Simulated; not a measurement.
# Pr2Pd6, PBE +U: a self-consistent calculation at fixed positions

Program: an electronic-structure code (development build), plane waves with its own PAW datasets. The cell matches entry 1537925 of the Crystallography Open Database, at 0.970 times its volume per atom.

## Input

Lengths are in Å, energies in eV and positions fractional. Keys for the starting density, mixing and convergence are left out.

```yaml
crystal:
  lattice:
    - [4.09379713, 0.0, 0.0]
    - [0.0, 8.18759426, 0.0]
    - [0.0, 0.0, 4.09379713]
  atoms:
    - { symbol: Pr, position: [0.0, 0.0, 0.0], spin: 2.0 }
    - { symbol: Pr, position: [0.0, 0.5, 0.0], spin: -2.0 }
    - { symbol: Pd, position: [0.0, 0.25, 0.5], spin: 1.0 }
    - { symbol: Pd, position: [0.0, 0.75, 0.5], spin: -1.0 }
    - { symbol: Pd, position: [0.5, 0.0, 0.5], spin: 1.0 }
    - { symbol: Pd, position: [0.5, 0.5, 0.5], spin: -1.0 }
    - { symbol: Pd, position: [0.5, 0.25, 0.0], spin: 1.0 }
    - { symbol: Pd, position: [0.5, 0.75, 0.0], spin: -1.0 }
kpoints:
  mp_grid: { grid: [5, 3, 5], shift: [0.5, 0.0, 0.5] }
magnetization:
  spin_polarized: true
scf:
  occupations: { method: fermi_dirac }
hamiltonian:
  pseudopotentials: { kind: paw }
  xc: pbe
  hubbard:
    projectors: all-electron-ortho-atomic
    sites:
      - { species: Pd, l: d, u_eff: 1.02 }
      - { species: Pr, l: f, u_eff: 5.41 }
basis:
  ecutwfc: 420
```

## Result

- Free energy: -55708.8220 eV per cell, -6963.6027 eV per atom (its zero depends on the PAW datasets)
- Energy extrapolated to zero smearing: -55708.7904 eV per cell
- Valence electrons: 134
- k-points at the start of the run: 38 (the crystal's symmetry wasn't imposed)
- Spin: collinear
- Total spin moment of the cell: about 0.0 μB

Electrons near each atom are the smooth valence density's integral over a sphere (radii in Å: Pr 1.40, Pd 1.40). The spheres may overlap, only waves up to 11 Å⁻¹ are summed, and the values aren't ionic charges. The spin moments are the program's own, from other spheres that don't overlap.

| Atom | Electrons | Spin moment, μB |
|---|---|---|
| Pr 1 | 10.63 | 1.98 |
| Pr 2 | 10.63 | -1.98 |
| Pd 3 | 17.41 | 0.00 |
| Pd 4 | 17.41 | 0.00 |
| Pd 5 | 17.41 | -0.01 |
| Pd 6 | 17.41 | 0.01 |
| Pd 7 | 17.41 | 0.00 |
| Pd 8 | 17.41 | 0.00 |

Long-wave Fourier components of the smooth valence density, as its integral over the cell times exp(-iG·r), in electrons:

| h k l | d, Å | Re | Im |
|---|---|---|---|
| 0 0 1 | 4.094 | -12.4 | 0.00 |
| 0 2 0 | 4.094 | -12.4 | 0.00 |
| 1 0 0 | 4.094 | -12.4 | 0.00 |
| 0 2 1 | 2.895 | -12.1 | 0.00 |
| 0 2 -1 | 2.895 | -12.1 | 0.00 |
| 1 0 1 | 2.895 | -12.1 | 0.00 |
| 1 0 -1 | 2.895 | -12.1 | 0.00 |
| 1 2 0 | 2.895 | -12.1 | 0.00 |
| 1 -2 0 | 2.895 | -12.1 | 0.00 |
| 1 2 1 | 2.364 | 62.8 | 0.00 |
| 1 2 -1 | 2.364 | 62.8 | 0.00 |
| 1 -2 1 | 2.364 | 62.8 | 0.00 |
| 1 -2 -1 | 2.364 | 62.8 | 0.00 |
| 0 0 2 | 2.047 | 51.2 | 0.00 |

This state isn't known to be the ground state. An open f shell has many self-consistent states, and a run often ends in a higher one.
